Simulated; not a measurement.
# Zr2Se2Si2, PBE: a self-consistent calculation at fixed positions

Program: an electronic-structure code (development build), plane waves with its own PAW datasets. The cell is a known structure type with other elements put in, at an estimated volume. It was generated, and needn't be a real material.

## Input

Lengths are in Å, energies in eV and positions fractional. Keys for the starting density, mixing and convergence are left out.

```yaml
crystal:
  lattice:
    - [3.665543, 0.0, 0.0]
    - [0.0, 3.665543, 0.0]
    - [0.0, 0.0, 8.180709]
  atoms:
    - { symbol: Zr, position: [0.0, 0.5, 0.263] }
    - { symbol: Zr, position: [0.5, 0.0, 0.737] }
    - { symbol: Se, position: [0.0, 0.5, 0.62] }
    - { symbol: Se, position: [0.5, 0.0, 0.38] }
    - { symbol: Si, position: [0.0, 0.0, 0.0] }
    - { symbol: Si, position: [0.5, 0.5, 0.0] }
kpoints:
  mp_grid: { grid: [5, 5, 3], shift: [0.0, 0.0, 0.5] }
magnetization:
  spin_polarized: false
scf:
  occupations: { method: fermi_dirac, width: 0.0408 }
  lower_state_search: "off"
hamiltonian:
  pseudopotentials: { kind: paw }
  xc: pbe
basis:
  ecutwfc: 420
```

## Result

- Free energy: -20583.8631 eV per cell, -3430.6439 eV per atom (its zero depends on the PAW datasets)
- Energy extrapolated to zero smearing: -20583.8547 eV per cell
- Valence electrons: 64
- k-points at the start of the run: 12
- Spin: not polarised

Electrons near each atom are the smooth valence density's integral over a sphere (radii in Å: Zr 1.40, Se 1.40, Si 1.40). The spheres may overlap, only waves up to 11 Å⁻¹ are summed, and the values aren't ionic charges.

| Atom | Electrons |
|---|---|
| Zr 1 | 10.08 |
| Zr 2 | 10.08 |
| Se 3 | 15.20 |
| Se 4 | 15.20 |
| Si 5 | 3.48 |
| Si 6 | 3.48 |

Long-wave Fourier components of the smooth valence density, as its integral over the cell times exp(-iG·r), in electrons:

| h k l | d, Å | Re | Im |
|---|---|---|---|
| 0 0 1 | 8.181 | -16.9 | 0.00 |
| 0 0 2 | 4.090 | -9.94 | 0.00 |
| 0 1 1 | 3.345 | 0.00 | -2.67 |
| 0 1 -1 | 3.345 | 0.00 | 2.67 |
| 1 0 1 | 3.345 | 0.00 | 2.67 |
| 1 0 -1 | 3.345 | 0.00 | -2.67 |
| 0 1 2 | 2.730 | 0.00 | 18.8 |
| 0 1 -2 | 2.730 | 0.00 | -18.8 |
| 1 0 2 | 2.730 | 0.00 | -18.8 |
| 1 0 -2 | 2.730 | 0.00 | 18.8 |
| 0 0 3 | 2.727 | 16.9 | 0.00 |
| 1 1 0 | 2.592 | -28.1 | 0.00 |
| 1 -1 0 | 2.592 | -28.1 | 0.00 |
| 1 1 1 | 2.471 | 15.6 | 0.00 |

This state isn't known to be the ground state.
